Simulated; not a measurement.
# Zn2Cr4S8, RPBE: a self-consistent calculation at fixed positions

Program: an electronic-structure code (development build), plane waves with its own PAW datasets. The cell is a known structure type with other elements put in, at an estimated volume. It was generated, and needn't be a real material.

## Input

Lengths are in Å, energies in eV and positions fractional. Keys for the starting density, mixing and convergence are left out.

```yaml
crystal:
  lattice:
    - [0.0, 4.871316, 4.871316]
    - [4.871316, 0.0, 4.871316]
    - [4.871316, 4.871316, 0.0]
  atoms:
    - { symbol: Zn, position: [0.0, 0.0, 0.0] }
    - { symbol: Zn, position: [0.25, 0.25, 0.25] }
    - { symbol: Cr, position: [0.625, 0.625, 0.625] }
    - { symbol: Cr, position: [0.125, 0.625, 0.625] }
    - { symbol: Cr, position: [0.625, 0.625, 0.125] }
    - { symbol: Cr, position: [0.625, 0.125, 0.625] }
    - { symbol: S, position: [0.3841, 0.3841, 0.3841] }
    - { symbol: S, position: [0.4023, 0.8659, 0.8659] }
    - { symbol: S, position: [0.3841, 0.3841, 0.8477] }
    - { symbol: S, position: [0.8659, 0.4023, 0.8659] }
    - { symbol: S, position: [0.8477, 0.3841, 0.3841] }
    - { symbol: S, position: [0.8659, 0.8659, 0.8659] }
    - { symbol: S, position: [0.3841, 0.8477, 0.3841] }
    - { symbol: S, position: [0.8659, 0.8659, 0.4023] }
kpoints:
  mp_grid: { grid: [3, 3, 3], shift: [0.0, 0.0, 0.0] }
magnetization:
  spin_polarized: false
scf:
  occupations: { method: fermi_dirac }
  lower_state_search: "off"
hamiltonian:
  pseudopotentials: { kind: paw }
  xc: rpbe
basis:
  ecutwfc: 420
```

## Result

- Free energy: -27428.0516 eV per cell, -1959.1465 eV per atom (its zero depends on the PAW datasets)
- Energy extrapolated to zero smearing: -27427.6827 eV per cell
- Valence electrons: 128
- k-points at the start of the run: 4
- Spin: not polarised

Electrons near each atom are the smooth valence density's integral over a sphere (radii in Å: Zn 1.40, Cr 1.40, S 1.32). The spheres may overlap, only waves up to 11 Å⁻¹ are summed, and the values aren't ionic charges.

| Atom | Electrons |
|---|---|
| Zn 1 | 11.66 |
| Zn 2 | 11.66 |
| Cr 3 | 13.67 |
| Cr 4 | 13.67 |
| Cr 5 | 13.67 |
| Cr 6 | 13.67 |
| S 7 | 5.55 |
| S 8 | 5.55 |
| S 9 | 5.55 |
| S 10 | 5.55 |
| S 11 | 5.55 |
| S 12 | 5.55 |
| S 13 | 5.55 |
| S 14 | 5.55 |

Long-wave Fourier components of the smooth valence density, as its integral over the cell times exp(-iG·r), in electrons:

| h k l | d, Å | Re | Im |
|---|---|---|---|
| 0 0 1 | 5.625 | -9.03 | 9.03 |
| 0 1 0 | 5.625 | -9.03 | 9.03 |
| 1 0 0 | 5.625 | -9.03 | 9.03 |
| 1 1 1 | 5.625 | -9.03 | -9.03 |
| 0 1 -1 | 3.445 | 18.2 | 0.00 |
| 1 0 -1 | 3.445 | 18.2 | 0.00 |
| 1 1 2 | 3.445 | 18.2 | 0.00 |
| 1 2 1 | 3.445 | 18.2 | 0.00 |
| 1 -1 0 | 3.445 | 18.2 | 0.00 |
| 2 1 1 | 3.445 | 18.2 | 0.00 |
| 0 1 2 | 2.938 | 21.0 | 21.0 |
| 0 2 1 | 2.938 | 21.0 | 21.0 |
| 1 0 2 | 2.938 | 21.0 | 21.0 |
| 1 1 -1 | 2.938 | 21.0 | -21.0 |

This state isn't known to be the ground state.
